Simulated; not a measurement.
# Ba2F2Mg2Sb2, PBE with spin-orbit coupling: a self-consistent calculation at fixed positions

Program: an electronic-structure code (development build), plane waves with its own PAW datasets. The cell is a known structure type with other elements put in, then strained and with its atoms displaced. It was generated, and needn't be a real material.

## Input

Lengths are in Å, energies in eV and positions fractional. Keys for the starting density, mixing and convergence are left out.

```yaml
crystal:
  lattice:
    - [4.08306, -0.101053, -0.018233]
    - [-0.101053, 4.506665, -0.066186]
    - [-0.040172, -0.145826, 9.919032]
  atoms:
    - { symbol: Ba, position: [0.740997, 0.724406, 0.362419] }
    - { symbol: Ba, position: [0.277626, 0.233716, 0.652367] }
    - { symbol: F, position: [0.193098, 0.753351, 0.503191] }
    - { symbol: F, position: [0.771577, 0.245171, 0.487512] }
    - { symbol: Mg, position: [0.235883, 0.77471, 0.003656] }
    - { symbol: Mg, position: [0.763076, 0.295936, 0.015881] }
    - { symbol: Sb, position: [0.157473, 0.237862, 0.175194] }
    - { symbol: Sb, position: [0.723245, 0.749453, 0.827381] }
kpoints:
  mp_grid: { grid: [5, 4, 2], shift: [0.0, 0.5, 0.5] }
magnetization:
  noncollinear: true
  spin_orbit: true
scf:
  occupations: { method: fermi_dirac, width: 0.0362 }
hamiltonian:
  pseudopotentials: { kind: paw_fr }
  xc: pbe
basis:
  ecutwfc: 420
```

## Result

- Free energy: -30354.5505 eV per cell, -3794.3188 eV per atom (its zero depends on the PAW datasets)
- Energy extrapolated to zero smearing: -30354.5505 eV per cell
- Valence electrons: 84
- k-points at the start of the run: 20
- Spin: spinor wavefunctions, with every site's spin moment under 0.01 μB

Electrons near each atom are the smooth valence density's integral over a sphere (radii in Å: Ba 1.40, F 0.96, Mg 1.40, Sb 1.40). The spheres may overlap, only waves up to 11 Å⁻¹ are summed, and the values aren't ionic charges.

| Atom | Electrons |
|---|---|
| Ba 1 | 7.46 |
| Ba 2 | 7.40 |
| F 3 | 6.74 |
| F 4 | 6.72 |
| Mg 5 | 9.16 |
| Mg 6 | 9.32 |
| Sb 7 | 13.47 |
| Sb 8 | 13.37 |

Long-wave Fourier components of the smooth valence density, as its integral over the cell times exp(-iG·r), in electrons:

| h k l | d, Å | Re | Im |
|---|---|---|---|
| 0 0 1 | 9.915 | 7.57 | -1.18 |
| 0 0 2 | 4.958 | 12.4 | -0.75 |
| 0 1 0 | 4.501 | -0.25 | 0.23 |
| 0 1 -1 | 4.145 | 11.9 | -0.47 |
| 1 0 0 | 4.080 | 7.44 | 2.10 |
| 0 1 1 | 4.054 | -13.3 | 0.54 |
| 1 0 -1 | 3.785 | 9.22 | 7.49 |
| 1 0 1 | 3.760 | -7.45 | -7.25 |
| 0 1 -2 | 3.383 | 23.1 | 2.74 |
| 0 0 3 | 3.305 | -8.76 | -4.29 |
| 0 1 2 | 3.284 | -24.4 | 0.10 |
| 1 0 -2 | 3.165 | 23.3 | 5.39 |
| 1 0 2 | 3.136 | -18.8 | -5.01 |
| 1 -1 0 | 3.097 | -0.56 | 0.23 |

This state isn't known to be the ground state.
